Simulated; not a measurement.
# S3Dy, PBE: a self-consistent calculation at fixed positions

Program: an electronic-structure code (development build), plane waves with its own PAW datasets. The cell is a known structure type with other elements put in, then strained and with its atoms displaced. It was generated, and needn't be a real material.

## Input

Lengths are in Å, energies in eV and positions fractional. Keys for the starting density, mixing and convergence are left out.

```yaml
crystal:
  lattice:
    - [4.265062, 5.0e-05, 0.014976]
    - [5.0e-05, 4.245509, -0.024756]
    - [0.014976, -0.024756, 4.405675]
  atoms:
    - { symbol: S, position: [0.985973, 0.489156, 0.497519] }
    - { symbol: S, position: [0.506383, 0.001018, 0.466853] }
    - { symbol: S, position: [0.505882, 0.463544, 0.025182] }
    - { symbol: Dy, position: [0.050073, 0.028561, 0.000209] }
kpoints:
  mp_grid: { grid: [4, 4, 4], shift: [0.5, 0.0, 0.5] }
magnetization:
  spin_polarized: false
scf:
  occupations: { method: fermi_dirac }
  lower_state_search: "off"
hamiltonian:
  pseudopotentials: { kind: paw }
  xc: pbe
basis:
  ecutwfc: 420
```

## Result

- Free energy: -13310.3207 eV per cell, -3327.5802 eV per atom (its zero depends on the PAW datasets)
- Energy extrapolated to zero smearing: -13309.9475 eV per cell
- Valence electrons: 38
- k-points at the start of the run: 32
- Spin: not polarised

Electrons near each atom are the smooth valence density's integral over a sphere (radii in Å: S 1.32, Dy 1.40). The spheres may overlap, only waves up to 11 Å⁻¹ are summed, and the values aren't ionic charges.

| Atom | Electrons |
|---|---|
| S 1 | 5.07 |
| S 2 | 5.07 |
| S 3 | 5.14 |
| Dy 4 | 17.82 |

Long-wave Fourier components of the smooth valence density, as its integral over the cell times exp(-iG·r), in electrons:

| h k l | d, Å | Re | Im |
|---|---|---|---|
| 0 0 1 | 4.405 | 11.6 | -1.57 |
| 1 0 0 | 4.265 | 10.7 | -4.17 |
| 0 1 0 | 4.245 | 11.2 | -3.98 |
| 1 0 1 | 3.075 | 9.49 | -3.36 |
| 0 1 -1 | 3.075 | 10.2 | -2.61 |
| 1 0 -1 | 3.054 | 9.40 | -5.11 |
| 0 1 1 | 3.040 | 9.93 | -2.90 |
| 1 1 0 | 3.009 | 8.48 | -5.86 |
| 1 -1 0 | 3.009 | 9.85 | -2.34 |
| 1 -1 1 | 2.500 | 15.9 | -1.85 |
| 1 1 -1 | 2.488 | 14.6 | -4.77 |
| 1 1 1 | 2.481 | 14.6 | -4.54 |
| 1 -1 -1 | 2.470 | 15.7 | -2.05 |
| 0 0 2 | 2.203 | 13.0 | 0.09 |

This state isn't known to be the ground state.
